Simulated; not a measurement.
# Sb6Tb8, a composed functional: a self-consistent calculation at fixed positions

Program: an electronic-structure code (development build), plane waves with its own PAW datasets. The cell is a known structure type with other elements put in, then strained and with its atoms displaced. It was generated, and needn't be a real material.

## Input

Lengths are in Å, energies in eV and positions fractional. Keys for the starting density, mixing and convergence are left out.

```yaml
crystal:
  lattice:
    - [-4.380611, 4.248299, 4.752835]
    - [4.363, -4.296938, 4.783863]
    - [4.723932, 4.640259, -4.801474]
  atoms:
    - { symbol: Sb, position: [0.273163, 0.632635, 0.361987] }
    - { symbol: Sb, position: [0.372469, 0.291546, 0.647841] }
    - { symbol: Sb, position: [0.753288, 0.878964, 0.102849] }
    - { symbol: Sb, position: [0.115966, 0.753145, 0.899231] }
    - { symbol: Sb, position: [0.603926, 0.375357, 0.238376] }
    - { symbol: Sb, position: [0.913319, 0.15386, 0.761028] }
    - { symbol: Tb, position: [0.138769, 0.145517, 0.152625] }
    - { symbol: Tb, position: [0.84755, 0.457709, 0.966725] }
    - { symbol: Tb, position: [0.48512, 0.983065, 0.336655] }
    - { symbol: Tb, position: [0.017565, 0.87273, 0.52182] }
    - { symbol: Tb, position: [0.331503, 0.485937, 0.966412] }
    - { symbol: Tb, position: [0.65035, 0.635057, 0.640692] }
    - { symbol: Tb, position: [0.991505, 0.375093, 0.511334] }
    - { symbol: Tb, position: [0.494896, 0.019719, 0.854237] }
kpoints:
  mp_grid: { grid: [3, 3, 3], shift: [0.5, 0.0, 0.5] }
magnetization:
  spin_polarized: false
scf:
  occupations: { method: fermi_dirac }
hamiltonian:
  pseudopotentials: { kind: paw }
  xc: { exchange: r2scan, correlation: pbe }
basis:
  ecutwfc: 500
```

## Result

- Free energy: -118608.2647 eV per cell, -8472.0189 eV per atom (its zero depends on the PAW datasets)
- Energy extrapolated to zero smearing: -118607.6474 eV per cell
- Valence electrons: 242
- k-points at the start of the run: 14
- Spin: not polarised

Electrons near each atom are the smooth valence density's integral over a sphere (radii in Å: Sb 1.40, Tb 1.40). The spheres may overlap, only waves up to 11 Å⁻¹ are summed, and the values aren't ionic charges.

| Atom | Electrons |
|---|---|
| Sb 1 | 13.34 |
| Sb 2 | 13.44 |
| Sb 3 | 13.30 |
| Sb 4 | 13.42 |
| Sb 5 | 13.35 |
| Sb 6 | 13.48 |
| Tb 7 | 16.85 |
| Tb 8 | 16.91 |
| Tb 9 | 16.80 |
| Tb 10 | 16.80 |
| Tb 11 | 16.96 |
| Tb 12 | 16.85 |
| Tb 13 | 16.82 |
| Tb 14 | 16.82 |

Long-wave Fourier components of the smooth valence density, as its integral over the cell times exp(-iG·r), in electrons:

| h k l | d, Å | Re | Im |
|---|---|---|---|
| 0 0 1 | 6.597 | 6.73 | 9.04 |
| 1 0 -1 | 6.581 | 3.56 | -6.64 |
| 0 1 0 | 6.561 | -5.00 | -7.60 |
| 0 1 -1 | 6.528 | -1.93 | 3.05 |
| 1 0 0 | 6.461 | 2.16 | -6.48 |
| 1 -1 0 | 6.111 | 0.96 | 1.06 |
| 1 1 -1 | 4.768 | -1.36 | 9.89 |
| 1 -1 -1 | 4.533 | -6.15 | -2.54 |
| 1 -1 1 | 4.434 | -1.40 | 4.89 |
| 1 1 -2 | 3.883 | 12.8 | 2.45 |
| 1 1 0 | 3.846 | -6.46 | -1.89 |
| 1 0 -2 | 3.830 | 16.9 | 8.62 |
| 0 1 1 | 3.808 | -1.58 | -12.0 |
| 0 1 -2 | 3.789 | -12.5 | 15.8 |

This state isn't known to be the ground state.
